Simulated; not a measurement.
# TbO4BrBi2, PBE: a self-consistent calculation at fixed positions

Program: an electronic-structure code (development build), plane waves with its own PAW datasets. The cell is a slab in vacuum. It was generated, and needn't be a real material.

## Input

Lengths are in Å, energies in eV and positions fractional. Keys for the starting density, mixing and convergence are left out.

```yaml
crystal:
  lattice:
    - [3.994741, 0.0, 0.0]
    - [-0.121505, -9.284655, 0.0]
    - [0.0, 0.0, 11.596322]
  atoms:
    - { symbol: Tb, position: [0.977757, 0.988596, 0.077701] }
    - { symbol: O, position: [0.507778, 0.822272, 0.080927] }
    - { symbol: O, position: [0.050186, 0.867176, 0.248928] }
    - { symbol: O, position: [0.502568, 0.147304, 0.069811] }
    - { symbol: O, position: [0.004372, 0.121063, 0.243611] }
    - { symbol: Br, position: [0.040512, 0.47981, 0.089511] }
    - { symbol: Bi, position: [0.492043, 0.737028, 0.253489] }
    - { symbol: Bi, position: [0.528862, 0.277066, 0.264202] }
kpoints:
  mp_grid: { grid: [5, 2, 1], shift: [0.5, 0.0, 0.0] }
magnetization:
  spin_polarized: false
scf:
  occupations: { method: fermi_dirac }
  lower_state_search: "off"
hamiltonian:
  pseudopotentials: { kind: paw }
  xc: pbe
basis:
  ecutwfc: 420
```

## Result

- Free energy: -39783.8162 eV per cell, -4972.9770 eV per atom (its zero depends on the PAW datasets)
- Energy extrapolated to zero smearing: -39783.4189 eV per cell
- Valence electrons: 80
- k-points at the start of the run: 6
- Spin: not polarised

Electrons near each atom are the smooth valence density's integral over a sphere (radii in Å: Tb 1.40, O 0.95, Br 1.40, Bi 1.40). The spheres may overlap, only waves up to 11 Å⁻¹ are summed, and the values aren't ionic charges.

| Atom | Electrons |
|---|---|
| Tb 1 | 16.77 |
| O 2 | 5.55 |
| O 3 | 5.57 |
| O 4 | 5.44 |
| O 5 | 5.47 |
| Br 6 | 5.92 |
| Bi 7 | 12.68 |
| Bi 8 | 12.46 |

Long-wave Fourier components of the smooth valence density, as its integral over the cell times exp(-iG·r), in electrons:

| h k l | d, Å | Re | Im |
|---|---|---|---|
| 0 0 1 | 11.596 | 31.1 | -57.6 |
| 0 1 0 | 9.285 | 22.1 | 1.46 |
| 0 1 1 | 7.248 | 16.7 | -11.0 |
| 0 1 -1 | 7.248 | 14.2 | 13.9 |
| 0 0 2 | 5.798 | -17.3 | -25.6 |
| 0 1 2 | 4.918 | 7.18 | -13.9 |
| 0 1 -2 | 4.918 | 2.45 | 12.9 |
| 0 2 0 | 4.642 | -6.88 | 4.17 |
| 0 2 1 | 4.310 | 16.2 | 14.8 |
| 0 2 -1 | 4.310 | 9.80 | -12.1 |
| 1 0 0 | 3.994 | -2.16 | 0.74 |
| 0 0 3 | 3.865 | 5.13 | 1.40 |
| 1 0 1 | 3.777 | 7.09 | 6.09 |
| 1 0 -1 | 3.777 | 7.06 | -4.21 |

This state isn't known to be the ground state.
